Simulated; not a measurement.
# Sr2AuBi2, r2SCAN: a self-consistent calculation at fixed positions

Program: an electronic-structure code (development build), plane waves with its own PAW datasets. The cell is a crystal's, with a point defect. It was generated, and needn't be a real material.

## Input

Lengths are in Å, energies in eV and positions fractional. Keys for the starting density, mixing and convergence are left out.

```yaml
crystal:
  lattice:
    - [2.42111, 4.112808, 0.014865]
    - [-2.370505, 4.083592, 0.01517]
    - [-0.000552, 0.03138, 8.396355]
  atoms:
    - { symbol: Sr, position: [0.303837, 0.328834, 0.238202] }
    - { symbol: Sr, position: [0.613199, 0.711148, 0.73552] }
    - { symbol: Au, position: [0.960578, 0.037788, 0.002738] }
    - { symbol: Bi, position: [0.300286, 0.335921, 0.764681] }
    - { symbol: Bi, position: [0.650238, 0.696963, 0.251229] }
kpoints:
  mp_grid: { grid: [4, 5, 2], shift: [0.5, 0.5, 0.5] }
magnetization:
  spin_polarized: false
scf:
  occupations: { method: methfessel_paxton, width: 0.0294 }
  lower_state_search: "off"
hamiltonian:
  pseudopotentials: { kind: paw }
  xc: r2scan
basis:
  ecutwfc: 500
```

## Result

- Free energy: -45093.4719 eV per cell, -9018.6944 eV per atom (its zero depends on the PAW datasets)
- Energy extrapolated to zero smearing: -45093.4717 eV per cell
- Valence electrons: 69
- k-points at the start of the run: 20
- Spin: not polarised

Electrons near each atom are the smooth valence density's integral over a sphere (radii in Å: Sr 1.40, Au 1.40, Bi 1.40). The spheres may overlap, only waves up to 11 Å⁻¹ are summed, and the values aren't ionic charges.

| Atom | Electrons |
|---|---|
| Sr 1 | 8.32 |
| Sr 2 | 8.31 |
| Au 3 | 17.70 |
| Bi 4 | 13.14 |
| Bi 5 | 13.14 |

Long-wave Fourier components of the smooth valence density, as its integral over the cell times exp(-iG·r), in electrons:

| h k l | d, Å | Re | Im |
|---|---|---|---|
| 0 0 1 | 8.396 | 18.9 | -0.38 |
| 0 0 2 | 4.198 | -19.0 | -0.51 |
| 1 0 0 | 4.159 | -2.03 | 0.29 |
| 0 1 0 | 4.114 | 0.97 | -1.96 |
| 1 1 0 | 4.098 | -5.21 | -1.46 |
| 1 0 1 | 3.732 | 21.4 | 1.74 |
| 1 0 -1 | 3.721 | 5.35 | 1.69 |
| 0 1 1 | 3.700 | 19.7 | -5.63 |
| 1 1 1 | 3.693 | 7.23 | 1.90 |
| 0 1 -1 | 3.689 | 5.98 | -4.22 |
| 1 1 -1 | 3.672 | 19.0 | 1.38 |
| 1 0 2 | 2.960 | 24.3 | 5.11 |
| 1 0 -2 | 2.949 | 21.8 | 5.18 |
| 0 1 2 | 2.944 | 22.0 | -4.50 |

This state isn't known to be the ground state.
